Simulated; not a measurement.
# AlB2Cd2, PBE0: a self-consistent calculation at fixed positions

Program: an electronic-structure code (development build), plane waves with its own PAW datasets. The cell is a known structure type with other elements put in, then strained and with its atoms displaced. It was generated, and needn't be a real material.

## Input

Lengths are in Å, energies in eV and positions fractional. Keys for the starting density, mixing and convergence are left out.

```yaml
crystal:
  lattice:
    - [3.266688, -0.001907, -0.004047]
    - [1.636963, -6.368211, 0.030615]
    - [0.004005, 0.017026, -3.366849]
  atoms:
    - { symbol: Al, position: [0.980481, 2.8e-05, 0.03459] }
    - { symbol: B, position: [0.155069, 0.570935, 0.986443] }
    - { symbol: B, position: [0.800942, 0.412693, 0.025166] }
    - { symbol: Cd, position: [0.365184, 0.286338, 0.527966] }
    - { symbol: Cd, position: [0.654312, 0.720103, 0.473606] }
kpoints:
  mp_grid: { grid: [4, 2, 4], shift: [0, 0, 0] }
magnetization:
  spin_polarized: false
scf:
  occupations: { method: methfessel_paxton, width: 0.0745 }
hamiltonian:
  pseudopotentials: { kind: paw }
  xc: pbe0
basis:
  ecutwfc: 420
```

## Result

The hybrid ran on the mesh above. Its free energy and density were then corrected to a 6×3×5 mesh, by adding the change that a PBE run showed between the two meshes.

- Free energy: -17360.6969 eV per cell, -3472.1394 eV per atom (its zero depends on the PAW datasets)
- Valence electrons: 49
- k-points at the start of the run: 20
- Spin: not polarised

Electrons near each atom are the smooth valence density's integral over a sphere (radii in Å: Al 1.40, B 1.15, Cd 1.40). The spheres may overlap, only waves up to 11 Å⁻¹ are summed, and the values aren't ionic charges.

| Atom | Electrons |
|---|---|
| Al 1 | 1.92 |
| B 2 | 2.85 |
| B 3 | 2.84 |
| Cd 4 | 18.97 |
| Cd 5 | 18.94 |

Long-wave Fourier components of the smooth valence density, as its integral over the cell times exp(-iG·r), in electrons:

| h k l | d, Å | Re | Im |
|---|---|---|---|
| 0 1 0 | 6.367 | -9.81 | -0.08 |
| 0 0 1 | 3.367 | -24.5 | -0.14 |
| 0 2 0 | 3.183 | -23.3 | 1.21 |
| 1 1 0 | 3.165 | -17.2 | 1.56 |
| 1 0 0 | 3.163 | -15.2 | 1.32 |
| 0 1 -1 | 2.989 | -0.82 | -0.10 |
| 0 1 1 | 2.964 | 7.74 | -0.39 |
| 1 2 0 | 2.590 | 20.2 | -2.41 |
| 1 -1 0 | 2.587 | 20.0 | -1.02 |
| 0 2 -1 | 2.325 | 21.8 | -0.67 |
| 1 0 1 | 2.311 | 16.9 | -0.97 |
| 1 1 -1 | 2.306 | 16.7 | -1.25 |
| 1 1 1 | 2.306 | 10.7 | -0.99 |
| 0 2 1 | 2.301 | 19.0 | -0.75 |

This state isn't known to be the ground state.
